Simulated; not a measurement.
# Br2N2Hf2, PBE: a self-consistent calculation at fixed positions

Program: an electronic-structure code (development build), plane waves with its own PAW datasets. The cell is a slab in vacuum. It was generated, and needn't be a real material.

## Input

Lengths are in Å, energies in eV and positions fractional. Keys for the starting density, mixing and convergence are left out.

```yaml
crystal:
  lattice:
    - [5.669922, 0.0, 0.0]
    - [2.525504, 9.065772, 0.0]
    - [0.0, 0.0, 15.342013]
  atoms:
    - { symbol: Br, position: [0.091371, 0.39924, 0.143116] }
    - { symbol: Br, position: [0.427183, 0.707614, 0.092096] }
    - { symbol: "N", position: [0.862462, 0.976055, 0.037594] }
    - { symbol: "N", position: [0.294564, 0.041245, 0.025757] }
    - { symbol: Hf, position: [0.969955, 0.127774, 0.097411] }
    - { symbol: Hf, position: [0.520344, 0.972537, 0.141502] }
kpoints:
  mp_grid: { grid: [4, 2, 1], shift: [0.0, 0.0, 0.0] }
magnetization:
  spin_polarized: false
scf:
  occupations: { method: fermi_dirac }
  lower_state_search: "off"
hamiltonian:
  pseudopotentials: { kind: paw }
  xc: pbe
basis:
  ecutwfc: 420
```

## Result

- Free energy: -37773.8805 eV per cell, -6295.6467 eV per atom (its zero depends on the PAW datasets)
- Energy extrapolated to zero smearing: -37773.8181 eV per cell
- Valence electrons: 76
- k-points at the start of the run: 6
- Spin: not polarised

Electrons near each atom are the smooth valence density's integral over a sphere (radii in Å: Br 1.40, N 1.02, Hf 1.40). The spheres may overlap, only waves up to 11 Å⁻¹ are summed, and the values aren't ionic charges.

| Atom | Electrons |
|---|---|
| Br 1 | 5.97 |
| Br 2 | 5.94 |
| N 3 | 4.61 |
| N 4 | 4.55 |
| Hf 5 | 24.18 |
| Hf 6 | 23.70 |

Long-wave Fourier components of the smooth valence density, as the integral over the cell of the density times exp(-iG·r), in electrons:

| h k l | d, Å | Re | Im |
|---|---|---|---|
| 0 0 1 | 15.342 | 56.6 | -45.1 |
| 0 1 0 | 9.066 | 43.5 | -11.4 |
| 0 1 1 | 7.805 | 27.0 | -33.8 |
| 0 1 -1 | 7.805 | 39.7 | 15.5 |
| 0 0 2 | 7.671 | 13.3 | -61.2 |
| 0 1 2 | 5.856 | -0.04 | -38.3 |
| 0 1 -2 | 5.856 | 19.7 | 30.7 |
| 1 0 0 | 5.462 | 1.37 | 0.53 |
| 1 1 0 | 5.357 | -5.84 | -18.2 |
| 1 0 1 | 5.146 | 5.33 | 3.35 |
| 1 0 -1 | 5.146 | 3.42 | -2.56 |
| 0 0 3 | 5.114 | -23.5 | -43.7 |
| 1 1 1 | 5.057 | -9.83 | -5.80 |
| 1 1 -1 | 5.057 | 10.6 | -23.0 |

This state isn't known to be the ground state.
